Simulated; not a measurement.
# VF6Cs2Tl, PBE +U: a self-consistent calculation at fixed positions

Program: an electronic-structure code (development build), plane waves with its own PAW datasets. The cell is strained, with displaced atoms. It was generated, and needn't be a real material.

## Input

Lengths are in Å, energies in eV and positions fractional. Keys for the starting density, mixing and convergence are left out.

```yaml
crystal:
  lattice:
    - [0.001058, 4.658376, 4.733978]
    - [4.794527, -0.038746, 4.773781]
    - [4.721641, 4.625294, 0.03414]
  atoms:
    - { symbol: V, position: [0.010308, 0.015843, 0.982106] }
    - { symbol: F, position: [0.801156, 0.209575, 0.192615] }
    - { symbol: F, position: [0.214495, 0.790105, 0.20888] }
    - { symbol: F, position: [0.201775, 0.774579, 0.805777] }
    - { symbol: F, position: [0.780128, 0.224096, 0.792051] }
    - { symbol: F, position: [0.218457, 0.209902, 0.769523] }
    - { symbol: F, position: [0.773308, 0.785489, 0.211411] }
    - { symbol: Cs, position: [0.242242, 0.270653, 0.240537] }
    - { symbol: Cs, position: [0.739387, 0.744937, 0.744622] }
    - { symbol: Tl, position: [0.50862, 0.502042, 0.499342] }
kpoints:
  mp_grid: { grid: [4, 3, 4], shift: [0.5, 0.0, 0.5] }
magnetization:
  spin_polarized: true
scf:
  occupations: { method: cold, width: 0.0119 }
hamiltonian:
  pseudopotentials: { kind: paw }
  xc: pbe
  hubbard:
    projectors: all-electron-ortho-atomic
    sites: [{ species: V, l: d, u_eff: 1.87 }, { species: F, l: p, u_eff: 0.0 }]
    v: [{ species: [V, F], l: [d, p], v: 1.04, r_cut: 2.287 }]
basis:
  ecutwfc: 420
```

## Result

- Free energy: -30558.0688 eV per cell, -3055.8069 eV per atom (its zero depends on the PAW datasets)
- Energy extrapolated to zero smearing: -30558.0688 eV per cell
- Valence electrons: 86
- k-points at the start of the run: 24
- Spin: collinear
- Total spin moment of the cell: about 2.0 μB

Electrons near each atom are the smooth valence density's integral over a sphere (radii in Å: V 1.40, F 0.96, Cs 1.40, Tl 1.40). The spheres may overlap, only waves up to 11 Å⁻¹ are summed, and the values aren't ionic charges. The spin moments are the program's own, from other spheres that don't overlap.

| Atom | Electrons | Spin moment, μB |
|---|---|---|
| V 1 | 12.62 | 1.48 |
| F 2 | 6.70 | 0.01 |
| F 3 | 6.68 | 0.01 |
| F 4 | 6.69 | 0.01 |
| F 5 | 6.70 | 0.01 |
| F 6 | 6.71 | 0.02 |
| F 7 | 6.66 | 0.00 |
| Cs 8 | 6.68 | 0.00 |
| Cs 9 | 6.68 | 0.00 |
| Tl 10 | 11.14 | 0.00 |

Long-wave Fourier components of the smooth valence density, as its integral over the cell times exp(-iG·r), in electrons:

| h k l | d, Å | Re | Im |
|---|---|---|---|
| 0 1 0 | 5.506 | 7.99 | -0.77 |
| 1 1 1 | 5.446 | 11.1 | 0.52 |
| 1 0 0 | 5.445 | 9.42 | -0.06 |
| 0 0 1 | 5.394 | 11.0 | 1.27 |
| 0 1 1 | 4.757 | 23.9 | -0.17 |
| 1 1 0 | 4.736 | 22.8 | -2.72 |
| 1 0 1 | 4.661 | 23.3 | -0.25 |
| 1 2 1 | 3.383 | 14.6 | -4.94 |
| 1 -1 0 | 3.355 | 14.7 | 0.83 |
| 1 0 -1 | 3.330 | 15.1 | -1.17 |
| 0 1 -1 | 3.324 | 13.9 | -1.20 |
| 2 1 1 | 3.320 | 13.9 | -1.87 |
| 1 1 2 | 3.304 | 15.2 | 2.51 |
| 0 2 1 | 2.887 | -0.56 | -1.27 |

This state isn't known to be the ground state.
